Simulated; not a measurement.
# B6Ta3, a composed functional: a self-consistent calculation at fixed positions

Program: an electronic-structure code (development build), plane waves with its own PAW datasets. The cell is a known structure type with other elements put in, at an estimated volume. It was generated, and needn't be a real material.

## Input

Lengths are in Å, energies in eV and positions fractional. Keys for the starting density, mixing and convergence are left out.

```yaml
crystal:
  lattice:
    - [2.037559, 3.529155, 0.0]
    - [-2.037559, 3.529155, 0.0]
    - [0.0, 0.0, 5.596041]
  atoms:
    - { symbol: B, position: [0.16667, 0.16663, 0.5] }
    - { symbol: B, position: [0.83337, 0.3333, 0.83333] }
    - { symbol: B, position: [0.6667, 0.16667, 0.16667] }
    - { symbol: B, position: [0.83333, 0.83337, 0.5] }
    - { symbol: B, position: [0.16663, 0.6667, 0.83333] }
    - { symbol: B, position: [0.3333, 0.83333, 0.16667] }
    - { symbol: Ta, position: [0.5, 0.5, 0.5] }
    - { symbol: Ta, position: [0.5, 0.0, 0.83333] }
    - { symbol: Ta, position: [0.0, 0.5, 0.16667] }
kpoints:
  mp_grid: { grid: [5, 5, 3], shift: [0.0, 0.0, 0.0] }
magnetization:
  spin_polarized: false
scf:
  occupations: { method: fermi_dirac }
  lower_state_search: "off"
hamiltonian:
  pseudopotentials: { kind: paw }
  xc: { exchange: { slater: 0.15, rpw86: 0.85 }, correlation: pbe }
basis:
  ecutwfc: 420
```

## Result

- Free energy: -30763.1530 eV per cell, -3418.1281 eV per atom (its zero depends on the PAW datasets)
- Energy extrapolated to zero smearing: -30763.0820 eV per cell
- Valence electrons: 57
- k-points at the start of the run: 10
- Spin: not polarised

Electrons near each atom are the smooth valence density's integral over a sphere (radii in Å: B 1.15, Ta 1.40). The spheres may overlap, only waves up to 11 Å⁻¹ are summed, and the values aren't ionic charges.

| Atom | Electrons |
|---|---|
| B 1 | 3.11 |
| B 2 | 3.11 |
| B 3 | 3.11 |
| B 4 | 3.11 |
| B 5 | 3.11 |
| B 6 | 3.11 |
| Ta 7 | 12.24 |
| Ta 8 | 12.24 |
| Ta 9 | 12.24 |

Long-wave Fourier components of the smooth valence density, as the integral over the cell of the density times exp(-iG·r), in electrons:

| h k l | d, Å | Re | Im |
|---|---|---|---|
| 1 0 0 | 3.529 | -6.27 | 0.00 |
| 0 1 0 | 3.529 | -6.27 | 0.00 |
| 1 1 0 | 3.529 | -6.27 | 0.00 |
| 0 1 1 | 2.985 | 5.24 | 9.08 |
| 0 1 -1 | 2.985 | 5.24 | -9.08 |
| 1 0 1 | 2.985 | 5.24 | -9.08 |
| 1 0 -1 | 2.985 | 5.24 | 9.08 |
| 1 1 1 | 2.985 | -10.5 | 0.00 |
| 1 1 -1 | 2.985 | -10.5 | 0.00 |
| 0 1 2 | 2.192 | -3.39 | 5.87 |
| 0 1 -2 | 2.192 | -3.39 | -5.87 |
| 1 0 2 | 2.192 | -3.39 | -5.87 |
| 1 0 -2 | 2.192 | -3.39 | 5.87 |
| 1 1 2 | 2.192 | 6.78 | 0.00 |

This state isn't known to be the ground state.
